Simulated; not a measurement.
# Cu4Nd4Mg2, PBE: a self-consistent calculation at fixed positions

Program: an electronic-structure code (development build), plane waves with its own PAW datasets. The cell is strained, with displaced atoms. It was generated, and needn't be a real material.

## Input

Lengths are in Å, energies in eV and positions fractional. Keys for the starting density, mixing and convergence are left out.

```yaml
crystal:
  lattice:
    - [8.102294, -0.051488, 0.183247]
    - [-0.051488, 8.042279, 0.144783]
    - [0.09042, 0.071441, 3.826697]
  atoms:
    - { symbol: Cu, position: [0.37378, 0.871665, 0.019401] }
    - { symbol: Cu, position: [0.121471, 0.366139, 0.005146] }
    - { symbol: Cu, position: [0.622286, 0.115758, 0.010416] }
    - { symbol: Cu, position: [0.885677, 0.630945, 0.983999] }
    - { symbol: Nd, position: [0.176093, 0.657954, 0.482368] }
    - { symbol: Nd, position: [0.332504, 0.171268, 0.512997] }
    - { symbol: Nd, position: [0.840774, 0.340516, 0.508114] }
    - { symbol: Nd, position: [0.683206, 0.839304, 0.534822] }
    - { symbol: Mg, position: [0.997966, 6.8e-05, 0.001874] }
    - { symbol: Mg, position: [0.512671, 0.495729, 0.975573] }
kpoints:
  mp_grid: { grid: [3, 3, 5], shift: [0.5, 0.5, 0.0] }
magnetization:
  spin_polarized: false
scf:
  occupations: { method: fermi_dirac }
  lower_state_search: "off"
hamiltonian:
  pseudopotentials: { kind: paw }
  xc: pbe
basis:
  ecutwfc: 420
```

## Result

- Free energy: -59667.1972 eV per cell, -5966.7197 eV per atom (its zero depends on the PAW datasets)
- Energy extrapolated to zero smearing: -59665.9181 eV per cell
- Valence electrons: 152
- k-points at the start of the run: 23
- Spin: not polarised

Electrons near each atom are the smooth valence density's integral over a sphere (radii in Å: Cu 1.40, Nd 1.40, Mg 1.40). The spheres may overlap, only waves up to 11 Å⁻¹ are summed, and the values aren't ionic charges.

| Atom | Electrons |
|---|---|
| Cu 1 | 18.37 |
| Cu 2 | 18.43 |
| Cu 3 | 18.40 |
| Cu 4 | 18.42 |
| Nd 5 | 11.51 |
| Nd 6 | 11.51 |
| Nd 7 | 11.51 |
| Nd 8 | 11.50 |
| Mg 9 | 8.84 |
| Mg 10 | 8.82 |

Long-wave Fourier components of the smooth valence density, as its integral over the cell times exp(-iG·r), in electrons:

| h k l | d, Å | Re | Im |
|---|---|---|---|
| 1 0 0 | 8.095 | 2.09 | -0.15 |
| 0 1 0 | 8.038 | 0.72 | 0.08 |
| 1 -1 0 | 5.744 | -27.4 | 1.21 |
| 1 1 0 | 5.664 | -29.7 | 1.38 |
| 2 0 0 | 4.048 | -0.28 | 0.80 |
| 0 2 0 | 4.019 | -1.73 | 0.97 |
| 0 0 1 | 3.822 | 45.9 | 1.24 |
| 2 -1 0 | 3.636 | 20.4 | 2.00 |
| 1 -2 0 | 3.620 | -20.7 | 3.30 |
| 2 1 0 | 3.595 | -24.3 | -1.75 |
| 1 2 0 | 3.580 | 15.5 | 3.87 |
| 1 0 1 | 3.520 | -3.95 | 0.54 |
| 0 1 1 | 3.502 | 1.56 | -1.74 |
| 0 1 -1 | 3.403 | 2.77 | 3.42 |

This state isn't known to be the ground state.
